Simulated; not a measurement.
# Rh4Pr2, PBE: a self-consistent calculation at fixed positions

Program: an electronic-structure code (development build), plane waves with its own PAW datasets. The cell is a known structure type with other elements put in, then strained and with its atoms displaced. It was generated, and needn't be a real material.

## Input

Lengths are in Å, energies in eV and positions fractional. Keys for the starting density, mixing and convergence are left out.

```yaml
crystal:
  lattice:
    - [-0.043107, 3.799262, 3.907143]
    - [3.9853, -0.107823, 3.971859]
    - [3.898502, 3.77718, -0.021025]
  atoms:
    - { symbol: Rh, position: [0.630943, 0.677186, 0.55508] }
    - { symbol: Rh, position: [0.08479, 0.680314, 0.597822] }
    - { symbol: Rh, position: [0.61261, 0.610227, 0.069552] }
    - { symbol: Rh, position: [0.63045, 0.142479, 0.582532] }
    - { symbol: Pr, position: [0.94531, 0.027439, 0.012875] }
    - { symbol: Pr, position: [0.268815, 0.293927, 0.184618] }
kpoints:
  mp_grid: { grid: [4, 4, 4], shift: [0.0, 0.0, 0.0] }
magnetization:
  spin_polarized: true
scf:
  occupations: { method: tetrahedron }
hamiltonian:
  pseudopotentials: { kind: paw }
  xc: pbe
basis:
  ecutwfc: 420
```

## Result

- Free energy: -39483.6628 eV per cell, -6580.6105 eV per atom (its zero depends on the PAW datasets)
- Valence electrons: 94
- k-points at the start of the run: 36
- Spin: collinear
- Total spin moment of the cell: about 3.6 μB

Electrons near each atom are the smooth valence density's integral over a sphere (radii in Å: Rh 1.40, Pr 1.40). The spheres may overlap, only waves up to 11 Å⁻¹ are summed, and the values aren't ionic charges. The spin moments are the program's own, from other spheres that don't overlap.

| Atom | Electrons | Spin moment, μB |
|---|---|---|
| Rh 1 | 16.24 | -0.18 |
| Rh 2 | 16.21 | -0.18 |
| Rh 3 | 16.24 | -0.18 |
| Rh 4 | 16.21 | -0.18 |
| Pr 5 | 10.54 | 1.96 |
| Pr 6 | 10.50 | 1.99 |

Long-wave Fourier components of the smooth valence density, as its integral over the cell times exp(-iG·r), in electrons:

| h k l | d, Å | Re | Im |
|---|---|---|---|
| 0 1 0 | 4.624 | -7.74 | 13.1 |
| 1 0 0 | 4.523 | -10.2 | 16.4 |
| 0 0 1 | 4.489 | -11.6 | 4.92 |
| 1 1 1 | 4.455 | -3.57 | -14.6 |
| 0 1 1 | 3.962 | -8.57 | -4.13 |
| 1 1 0 | 3.949 | 1.17 | 5.18 |
| 1 0 1 | 3.840 | -2.50 | -1.11 |
| 1 2 1 | 2.812 | 7.98 | 3.80 |
| 1 -1 0 | 2.804 | 10.6 | -0.47 |
| 0 1 -1 | 2.783 | 5.64 | -9.31 |
| 1 0 -1 | 2.782 | 7.54 | -6.16 |
| 2 1 1 | 2.724 | 7.83 | 4.38 |
| 1 1 2 | 2.713 | 12.8 | -4.20 |
| 0 2 1 | 2.416 | 23.3 | 7.16 |

This state isn't known to be the ground state. An open f shell has many self-consistent states, and a run often ends in a higher one.
